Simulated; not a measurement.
# Si2ThPd2, PBE with spin-orbit coupling: a self-consistent calculation at fixed positions

Program: an electronic-structure code (development build), plane waves with its own PAW datasets. The cell is a known structure type with other elements put in, at an estimated volume. It was generated, and needn't be a real material.

## Input

Lengths are in Å, energies in eV and positions fractional. Keys for the starting density, mixing and convergence are left out.

```yaml
crystal:
  lattice:
    - [0.0, 4.1549513, 0.0]
    - [4.1549513, 0.0, 0.0]
    - [2.07747515, 2.07747515, -5.02787838]
  atoms:
    - { symbol: Si, position: [0.384, 0.384, 0.232] }
    - { symbol: Si, position: [0.616, 0.616, 0.768] }
    - { symbol: Th, position: [0.0, 0.0, 0.0] }
    - { symbol: Pd, position: [0.75, 0.25, 0.5], spin: 1, spin_axis: [0.35675, 0.35675, -0.8634] }
    - { symbol: Pd, position: [0.25, 0.75, 0.5], spin: 1, spin_axis: [0.35675, 0.35675, -0.8634] }
kpoints:
  mp_grid: { grid: [5, 5, 4], shift: [0.0, 0.0, 0.5] }
magnetization:
  noncollinear: true
  spin_orbit: true
scf:
  occupations: { method: fermi_dirac }
hamiltonian:
  pseudopotentials: { kind: paw_fr }
  xc: pbe
basis:
  ecutwfc: 420
```

## Result

- Free energy: -28533.0898 eV per cell, -5706.6180 eV per atom (its zero depends on the PAW datasets)
- Energy extrapolated to zero smearing: -28533.0474 eV per cell
- Valence electrons: 56
- k-points at the start of the run: 30
- Spin: spinor wavefunctions, with every site's spin moment under 0.01 μB

Electrons near each atom are the smooth valence density's integral over a sphere (radii in Å: Si 1.40, Th 1.40, Pd 1.40). The spheres may overlap, only waves up to 11 Å⁻¹ are summed, and the values aren't ionic charges.

| Atom | Electrons |
|---|---|
| Si 1 | 3.76 |
| Si 2 | 3.76 |
| Th 3 | 8.51 |
| Pd 4 | 17.57 |
| Pd 5 | 17.57 |

Long-wave Fourier components of the smooth valence density, as its integral over the cell times exp(-iG·r), in electrons:

| h k l | d, Å | Re | Im |
|---|---|---|---|
| 0 0 1 | 5.028 | -22.2 | 0.00 |
| 0 1 0 | 3.840 | 2.96 | 0.00 |
| 1 0 0 | 3.840 | 2.96 | 0.00 |
| 0 1 1 | 3.840 | 2.96 | 0.00 |
| 1 0 1 | 3.840 | 2.96 | 0.00 |
| 1 -1 0 | 2.938 | -17.3 | 0.00 |
| 1 1 1 | 2.938 | -17.3 | 0.00 |
| 0 1 -1 | 2.609 | 3.43 | 0.00 |
| 1 0 -1 | 2.609 | 3.43 | 0.00 |
| 0 1 2 | 2.609 | 3.43 | 0.00 |
| 1 0 2 | 2.609 | 3.43 | 0.00 |
| 1 1 0 | 2.537 | 22.6 | 0.00 |
| 1 -1 1 | 2.537 | 22.6 | 0.00 |
| 1 -1 -1 | 2.537 | 22.6 | 0.00 |

This state isn't known to be the ground state.
